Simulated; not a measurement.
# Gd2Mg4, HSE06: a self-consistent calculation at fixed positions

Program: an electronic-structure code (development build), plane waves with its own PAW datasets. The cell is strained, with displaced atoms. It was generated, and needn't be a real material.

## Input

Lengths are in Å, energies in eV and positions fractional. Keys for the starting density, mixing and convergence are left out.

```yaml
crystal:
  lattice:
    - [0.012169, 4.159088, 4.146154]
    - [4.167616, -0.013181, 4.171504]
    - [4.160079, 4.176902, -0.005644]
  atoms:
    - { symbol: Gd, position: [0.989673, 0.95498, 0.027936], spin: 7.0 }
    - { symbol: Gd, position: [0.263533, 0.203559, 0.287634], spin: 7.0 }
    - { symbol: Mg, position: [0.630754, 0.592117, 0.659747], spin: 0.0 }
    - { symbol: Mg, position: [0.162759, 0.633166, 0.636209], spin: 0.0 }
    - { symbol: Mg, position: [0.621342, 0.626866, 0.154678], spin: 0.0 }
    - { symbol: Mg, position: [0.571976, 0.110788, 0.657877], spin: 0.0 }
kpoints:
  mp_grid: { grid: [2, 2, 2], shift: [0, 0, 0] }
magnetization:
  spin_polarized: true
scf:
  occupations: { method: fermi_dirac }
hamiltonian:
  pseudopotentials: { kind: paw }
  xc: hse06
basis:
  ecutwfc: 420
```

## Result

The hybrid ran on the mesh above. Its free energy and density were then corrected to a 4×4×4 mesh, by adding the change that a PBE run showed between the two meshes.

- Free energy: -26366.0875 eV per cell, -4394.3479 eV per atom (its zero depends on the PAW datasets)
- Valence electrons: 76
- k-points at the start of the run: 8
- Spin: collinear
- Total spin moment of the cell: about 16.8 μB

Electrons near each atom are the smooth valence density's integral over a sphere (radii in Å: Gd 1.40, Mg 1.40). The spheres may overlap, only waves up to 11 Å⁻¹ are summed, and the values aren't ionic charges. The spin moments are the program's own, from other spheres that don't overlap.

| Atom | Electrons | Spin moment, μB |
|---|---|---|
| Gd 1 | 15.65 | 7.48 |
| Gd 2 | 15.66 | 7.44 |
| Mg 3 | 9.04 | 0.02 |
| Mg 4 | 9.07 | 0.03 |
| Mg 5 | 9.05 | 0.03 |
| Mg 6 | 9.03 | 0.03 |

Long-wave Fourier components of the smooth valence density, as its integral over the cell times exp(-iG·r), in electrons:

| h k l | d, Å | Re | Im |
|---|---|---|---|
| 0 1 0 | 4.827 | 5.35 | 2.08 |
| 0 0 1 | 4.815 | 0.53 | -2.44 |
| 1 1 1 | 4.806 | 1.22 | 6.64 |
| 1 0 0 | 4.788 | -2.37 | -4.57 |
| 1 0 1 | 4.175 | 3.39 | 2.51 |
| 1 1 0 | 4.162 | -0.05 | 0.79 |
| 0 1 1 | 4.158 | 1.42 | 0.56 |
| 0 1 -1 | 2.958 | 17.7 | 9.36 |
| 1 2 1 | 2.948 | 18.6 | -0.29 |
| 1 1 2 | 2.947 | 19.9 | -1.22 |
| 1 -1 0 | 2.944 | 19.5 | -7.74 |
| 2 1 1 | 2.936 | 20.0 | 8.33 |
| 1 0 -1 | 2.934 | 18.9 | 8.52 |
| 1 -1 1 | 2.521 | 12.9 | -19.7 |

This state isn't known to be the ground state.
